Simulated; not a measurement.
# KRh4F8, r2SCAN: a self-consistent calculation at fixed positions

Program: an electronic-structure code (development build), plane waves with its own PAW datasets. The cell is a known structure type with other elements put in, at an estimated volume. It was generated, and needn't be a real material.

## Input

Lengths are in Å, energies in eV and positions fractional. Keys for the starting density, mixing and convergence are left out.

```yaml
crystal:
  lattice:
    - [0.0, 0.0, 3.260948]
    - [5.137737, -5.137737, 1.630474]
    - [5.137737, 5.137737, -1.630474]
  atoms:
    - { symbol: K, position: [0.5, 0.0, 0.0] }
    - { symbol: Rh, position: [0.16757, 0.18266, 0.5178] }
    - { symbol: Rh, position: [0.35023, 0.4822, 0.18266] }
    - { symbol: Rh, position: [0.83243, 0.81734, 0.4822] }
    - { symbol: Rh, position: [0.64977, 0.5178, 0.81734] }
    - { symbol: F, position: [0.19834, 0.95073, 0.34741] }
    - { symbol: F, position: [0.14907, 0.65259, 0.95073] }
    - { symbol: F, position: [0.80166, 0.04927, 0.65259] }
    - { symbol: F, position: [0.85093, 0.34741, 0.04927] }
    - { symbol: F, position: [0.15802, 0.38716, 0.7032] }
    - { symbol: F, position: [0.54518, 0.2968, 0.38716] }
    - { symbol: F, position: [0.84198, 0.61284, 0.2968] }
    - { symbol: F, position: [0.45482, 0.7032, 0.61284] }
kpoints:
  mp_grid: { grid: [6, 3, 3], shift: [0.0, 0.5, 0.5] }
magnetization:
  spin_polarized: false
scf:
  occupations: { method: fermi_dirac, width: 0.0705 }
  lower_state_search: "off"
hamiltonian:
  pseudopotentials: { kind: paw }
  xc: r2scan
basis:
  ecutwfc: 500
```

## Result

- Free energy: -33673.8950 eV per cell, -2590.2996 eV per atom (its zero depends on the PAW datasets)
- Energy extrapolated to zero smearing: -33673.8379 eV per cell
- Valence electrons: 133
- k-points at the start of the run: 28
- Spin: not polarised

Electrons near each atom are the smooth valence density's integral over a sphere (radii in Å: K 1.40, Rh 1.40, F 0.96). The spheres may overlap, only waves up to 11 Å⁻¹ are summed, and the values aren't ionic charges.

| Atom | Electrons |
|---|---|
| K 1 | 7.78 |
| Rh 2 | 16.37 |
| Rh 3 | 16.37 |
| Rh 4 | 16.37 |
| Rh 5 | 16.37 |
| F 6 | 6.76 |
| F 7 | 6.76 |
| F 8 | 6.76 |
| F 9 | 6.76 |
| F 10 | 6.78 |
| F 11 | 6.78 |
| F 12 | 6.78 |
| F 13 | 6.78 |

Long-wave Fourier components of the smooth valence density, as its integral over the cell times exp(-iG·r), in electrons:

| h k l | d, Å | Re | Im |
|---|---|---|---|
| 0 0 1 | 7.266 | -19.3 | 0.00 |
| 0 1 0 | 7.266 | -19.3 | 0.00 |
| 0 1 1 | 5.138 | -24.7 | 0.00 |
| 0 1 -1 | 5.138 | -24.7 | 0.00 |
| 0 0 2 | 3.633 | 10.9 | 0.00 |
| 0 2 0 | 3.633 | 10.9 | 0.00 |
| 0 1 2 | 3.249 | 18.4 | 0.00 |
| 0 1 -2 | 3.249 | 35.5 | 0.00 |
| 0 2 1 | 3.249 | 35.5 | 0.00 |
| 0 2 -1 | 3.249 | 18.4 | 0.00 |
| 1 0 0 | 3.108 | -1.70 | 0.00 |
| 1 0 -1 | 3.108 | -1.70 | 0.00 |
| 1 1 0 | 3.108 | -1.70 | 0.00 |
| 1 1 -1 | 3.108 | -1.70 | 0.00 |

This state isn't known to be the ground state.
